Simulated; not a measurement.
# O6B2Pr2, r2SCAN: a self-consistent calculation at fixed positions

Program: an electronic-structure code (development build), plane waves with its own PAW datasets. The cell is a known structure type with other elements put in, at an estimated volume. It was generated, and needn't be a real material.

## Input

Lengths are in Å, energies in eV and positions fractional. Keys for the starting density, mixing and convergence are left out.

```yaml
crystal:
  lattice:
    - [5.10044202, 0.0, 0.0]
    - [-2.55022051, 4.41711357, 0.0]
    - [-2.55022051, 1.47237152, 5.46496002]
  atoms:
    - { symbol: O, position: [0.96038, 0.75, 0.75] }
    - { symbol: O, position: [0.25, 0.46038, 0.75] }
    - { symbol: O, position: [0.53962, 0.03962, 0.75] }
    - { symbol: O, position: [0.03962, 0.25, 0.25] }
    - { symbol: O, position: [0.75, 0.53962, 0.25] }
    - { symbol: O, position: [0.46038, 0.96038, 0.25] }
    - { symbol: B, position: [0.25, 0.75, 0.75] }
    - { symbol: B, position: [0.75, 0.25, 0.25] }
    - { symbol: Pr, position: [0.0, 0.0, 0.0] }
    - { symbol: Pr, position: [0.5, 0.5, 0.5] }
kpoints:
  mp_grid: { grid: [4, 4, 4], shift: [0.0, 0.0, 0.0] }
magnetization:
  spin_polarized: false
scf:
  occupations: { method: methfessel_paxton, width: 0.1167 }
  lower_state_search: standard
hamiltonian:
  pseudopotentials: { kind: paw }
  xc: r2scan
basis:
  ecutwfc: 500
```

## Result

- Free energy: -17633.6362 eV per cell, -1763.3636 eV per atom (its zero depends on the PAW datasets)
- Energy extrapolated to zero smearing: -17633.6482 eV per cell
- Valence electrons: 68
- k-points at the start of the run: 13
- Spin: not polarised

Electrons near each atom are the smooth valence density's integral over a sphere (radii in Å: O 0.95, B 1.15, Pr 1.40). The spheres may overlap, only waves up to 11 Å⁻¹ are summed, and the values aren't ionic charges.

| Atom | Electrons |
|---|---|
| O 1 | 5.86 |
| O 2 | 5.86 |
| O 3 | 5.86 |
| O 4 | 5.86 |
| O 5 | 5.86 |
| O 6 | 5.86 |
| B 7 | 4.17 |
| B 8 | 4.17 |
| Pr 9 | 10.62 |
| Pr 10 | 10.62 |

Long-wave Fourier components of the smooth valence density, as the integral over the cell of the density times exp(-iG·r), in electrons:

| h k l | d, Å | Re | Im |
|---|---|---|---|
| 1 0 -1 | 3.889 | 6.80 | 0.00 |
| 0 1 1 | 3.889 | 6.80 | 0.00 |
| 1 -1 0 | 3.889 | 6.80 | 0.00 |
| 1 -1 -2 | 3.005 | 18.2 | 0.00 |
| 0 1 -1 | 3.005 | 18.2 | 0.00 |
| 1 0 1 | 3.005 | 18.2 | 0.00 |
| 0 0 2 | 2.732 | -17.6 | 0.00 |
| 1 1 0 | 2.550 | -0.71 | 0.00 |
| 2 -1 -1 | 2.550 | -0.71 | 0.00 |
| 1 -2 -1 | 2.550 | -0.71 | 0.00 |
| 1 1 1 | 2.311 | -17.7 | 0.00 |
| 1 1 -1 | 2.311 | 17.7 | 0.00 |
| 2 -1 -2 | 2.311 | -17.7 | 0.00 |
| 1 -2 0 | 2.311 | -17.7 | 0.00 |

This state isn't known to be the ground state. Spin polarisation was switched off, and a magnetic state may lie much lower.
